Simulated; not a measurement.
# Cd4As4Na4, a composed functional: a self-consistent calculation at fixed positions

Program: an electronic-structure code (development build), plane waves with its own PAW datasets. The cell is a slab in vacuum. It was generated, and needn't be a real material.

## Input

Lengths are in Å, energies in eV and positions fractional. Keys for the starting density, mixing and convergence are left out.

```yaml
crystal:
  lattice:
    - [4.650704, 0.0, 0.0]
    - [-0.079878, 8.287193, 0.0]
    - [0.0, 0.0, 24.05698867]
  atoms:
    - { symbol: Cd, position: [0.727582, 0.059987, 0.51131678] }
    - { symbol: Cd, position: [0.232761, 0.56536, 0.44852733] }
    - { symbol: Cd, position: [0.755617, 0.430781, 0.35332768] }
    - { symbol: Cd, position: [0.213312, 0.911236, 0.60729001] }
    - { symbol: As, position: [0.693389, 0.083152, 0.62869674] }
    - { symbol: As, position: [0.194758, 0.596747, 0.64667232] }
    - { symbol: As, position: [0.723998, 0.376282, 0.4703386] }
    - { symbol: As, position: [0.228021, 0.881086, 0.48956578] }
    - { symbol: Na, position: [0.702103, 0.658756, 0.55205719] }
    - { symbol: Na, position: [0.244352, 0.172313, 0.40566846] }
    - { symbol: Na, position: [0.729661, 0.819723, 0.39539399] }
    - { symbol: Na, position: [0.200413, 0.310454, 0.56256035] }
kpoints:
  mp_grid: { grid: [4, 2, 1], shift: [0.5, 0.0, 0.0] }
magnetization:
  spin_polarized: false
scf:
  occupations: { method: fermi_dirac }
  lower_state_search: "off"
hamiltonian:
  pseudopotentials: { kind: paw }
  xc: { exchange: rpw86, correlation: pbe }
efield:
  axis: 3
  dipole_correction: true
basis:
  ecutwfc: 420
```

## Result

- Free energy: -58742.0778 eV per cell, -4895.1732 eV per atom (its zero depends on the PAW datasets)
- Energy extrapolated to zero smearing: -58741.9292 eV per cell
- Valence electrons: 176
- k-points at the start of the run: 4
- Spin: not polarised

Electrons near each atom are the smooth valence density's integral over a sphere (radii in Å: Cd 1.40, As 1.40, Na 1.40). The spheres may overlap, only waves up to 11 Å⁻¹ are summed, and the values aren't ionic charges.

| Atom | Electrons |
|---|---|
| Cd 1 | 18.72 |
| Cd 2 | 18.67 |
| Cd 3 | 18.64 |
| Cd 4 | 18.72 |
| As 5 | 13.78 |
| As 6 | 13.63 |
| As 7 | 13.97 |
| As 8 | 13.96 |
| Na 9 | 8.22 |
| Na 10 | 8.20 |
| Na 11 | 8.18 |
| Na 12 | 8.22 |

Long-wave Fourier components of the smooth valence density, as its integral over the cell times exp(-iG·r), in electrons:

| h k l | d, Å | Re | Im |
|---|---|---|---|
| 0 0 1 | 24.057 | -146 | 6.51 |
| 0 0 2 | 12.028 | 75.7 | -7.71 |
| 0 1 0 | 8.287 | -0.32 | 2.73 |
| 0 0 3 | 8.019 | -8.36 | 1.44 |
| 0 1 1 | 7.835 | -14.8 | 21.6 |
| 0 1 -1 | 7.835 | 7.00 | -26.3 |
| 0 1 2 | 6.824 | 24.3 | -34.0 |
| 0 1 -2 | 6.824 | -1.36 | 36.3 |
| 0 0 4 | 6.014 | -21.8 | 9.82 |
| 0 1 3 | 5.763 | -17.3 | 30.7 |
| 0 1 -3 | 5.763 | -8.29 | -28.6 |
| 0 1 4 | 4.867 | -2.18 | -18.1 |
| 0 1 -4 | 4.867 | 11.9 | 10.6 |
| 0 0 5 | 4.811 | 11.5 | -20.4 |

This state isn't known to be the ground state.
